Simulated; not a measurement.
# P3SnCr2, r2SCAN: a self-consistent calculation at fixed positions

Program: an electronic-structure code (development build), plane waves with its own PAW datasets. The cell is a crystal's, with a point defect. It was generated, and needn't be a real material.

## Input

Lengths are in Å, energies in eV and positions fractional. Keys for the starting density, mixing and convergence are left out.

```yaml
crystal:
  lattice:
    - [0.054498, 3.171739, -0.038414]
    - [4.399467, -1.512106, 0.07645]
    - [-0.72132, 1.653073, -6.087304]
  atoms:
    - { symbol: P, position: [0.586797, 0.787158, 0.609335] }
    - { symbol: P, position: [0.404363, 0.20538, 0.414113] }
    - { symbol: P, position: [0.184337, 0.295711, 0.980822] }
    - { symbol: Sn, position: [0.864797, 0.678987, 0.026485] }
    - { symbol: Cr, position: [0.859464, 0.40437, 0.68069] }
    - { symbol: Cr, position: [0.137159, 0.597905, 0.287753] }
kpoints:
  mp_grid: { grid: [6, 4, 3], shift: [0.5, 0.5, 0.5] }
magnetization:
  spin_polarized: false
scf:
  occupations: { method: fermi_dirac }
  lower_state_search: "off"
hamiltonian:
  pseudopotentials: { kind: paw }
  xc: r2scan
basis:
  ecutwfc: 500
```

## Result

- Free energy: -15078.2005 eV per cell, -2513.0334 eV per atom (its zero depends on the PAW datasets)
- Energy extrapolated to zero smearing: -15078.1469 eV per cell
- Valence electrons: 57
- k-points at the start of the run: 36
- Spin: not polarised

Electrons near each atom are the smooth valence density's integral over a sphere (radii in Å: P 1.39, Sn 1.40, Cr 1.40). The spheres may overlap, only waves up to 11 Å⁻¹ are summed, and the values aren't ionic charges.

| Atom | Electrons |
|---|---|
| P 1 | 4.66 |
| P 2 | 4.69 |
| P 3 | 5.24 |
| Sn 4 | 13.21 |
| Cr 5 | 14.13 |
| Cr 6 | 14.29 |

Long-wave Fourier components of the smooth valence density, as its integral over the cell times exp(-iG·r), in electrons:

| h k l | d, Å | Re | Im |
|---|---|---|---|
| 0 0 1 | 6.056 | 1.11 | -1.90 |
| 0 1 0 | 4.384 | -22.7 | 6.74 |
| 0 1 -1 | 3.805 | -10.6 | 6.33 |
| 0 1 1 | 3.342 | 10.1 | 8.10 |
| 0 0 2 | 3.028 | -3.92 | -5.41 |
| 1 0 0 | 2.943 | 15.2 | 4.50 |
| 1 0 1 | 2.912 | -8.97 | 1.59 |
| 1 -1 1 | 2.910 | 10.8 | -5.06 |
| 1 -1 0 | 2.818 | -12.3 | -6.41 |
| 0 1 -2 | 2.667 | 8.88 | 0.05 |
| 1 -1 2 | 2.463 | 12.5 | -4.01 |
| 1 0 -1 | 2.443 | 14.0 | 4.14 |
| 1 0 2 | 2.391 | 6.12 | 2.33 |
| 0 1 2 | 2.347 | 5.22 | 6.06 |

This state isn't known to be the ground state.
